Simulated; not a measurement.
# Sm2Al4Si4, r2SCAN: a self-consistent calculation at fixed positions

Program: an electronic-structure code (development build), plane waves with its own PAW datasets. The cell is strained, with displaced atoms. It was generated, and needn't be a real material.

## Input

Lengths are in Å, energies in eV and positions fractional. Keys for the starting density, mixing and convergence are left out.

```yaml
crystal:
  lattice:
    - [6.253545, 3.58671, -0.001462]
    - [-2.044716, 3.517776, 0.032143]
    - [4.122247, 0.078329, 6.777827]
  atoms:
    - { symbol: Sm, position: [0.006275, 0.023374, 0.018481] }
    - { symbol: Sm, position: [0.507147, 0.507431, 0.006889] }
    - { symbol: Al, position: [0.343967, 0.311804, 0.627438] }
    - { symbol: Al, position: [0.84505, 0.82978, 0.62702] }
    - { symbol: Al, position: [0.142179, 0.17631, 0.360798] }
    - { symbol: Al, position: [0.646048, 0.657844, 0.350797] }
    - { symbol: Si, position: [0.028755, 0.633365, 0.264794] }
    - { symbol: Si, position: [0.536871, 0.112424, 0.264393] }
    - { symbol: Si, position: [0.462116, 0.86023, 0.731929] }
    - { symbol: Si, position: [0.953221, 0.363367, 0.737488] }
kpoints:
  mp_grid: { grid: [3, 5, 3], shift: [0.0, 0.5, 0.0] }
magnetization:
  spin_polarized: false
scf:
  occupations: { method: fermi_dirac }
  lower_state_search: standard
hamiltonian:
  pseudopotentials: { kind: paw }
  xc: r2scan
basis:
  ecutwfc: 500
```

## Result

- Free energy: -21228.1705 eV per cell, -2122.8171 eV per atom (its zero depends on the PAW datasets)
- Energy extrapolated to zero smearing: -21228.0240 eV per cell
- Valence electrons: 60
- k-points at the start of the run: 23
- Spin: not polarised

Electrons near each atom are the smooth valence density's integral over a sphere (radii in Å: Sm 1.40, Al 1.40, Si 1.40). The spheres may overlap, only waves up to 11 Å⁻¹ are summed, and the values aren't ionic charges.

| Atom | Electrons |
|---|---|
| Sm 1 | 13.77 |
| Sm 2 | 13.76 |
| Al 3 | 2.22 |
| Al 4 | 2.26 |
| Al 5 | 2.25 |
| Al 6 | 2.30 |
| Si 7 | 3.69 |
| Si 8 | 3.68 |
| Si 9 | 3.55 |
| Si 10 | 3.56 |

Long-wave Fourier components of the smooth valence density, as the integral over the cell of the density times exp(-iG·r), in electrons:

| h k l | d, Å | Re | Im |
|---|---|---|---|
| 0 0 1 | 6.794 | 20.6 | -2.51 |
| 1 0 0 | 6.369 | 0.04 | 0.43 |
| 1 0 1 | 6.367 | -0.03 | -0.90 |
| 0 1 0 | 3.914 | 0.07 | -0.99 |
| 0 1 -1 | 3.881 | -0.29 | -0.22 |
| 1 0 -1 | 3.836 | -0.07 | 0.90 |
| 1 0 2 | 3.835 | -0.27 | -1.61 |
| 2 0 1 | 3.604 | 14.4 | -3.83 |
| 1 -1 1 | 3.552 | 14.9 | -0.55 |
| 1 1 0 | 3.534 | 14.9 | -3.18 |
| 0 0 2 | 3.397 | 12.5 | -3.22 |
| 2 0 0 | 3.185 | 22.2 | -1.32 |
| 2 0 2 | 3.184 | 15.9 | -4.27 |
| 1 -1 0 | 3.166 | 16.2 | 1.05 |

This state isn't known to be the ground state. Spin polarisation was switched off, and a magnetic state may lie much lower.
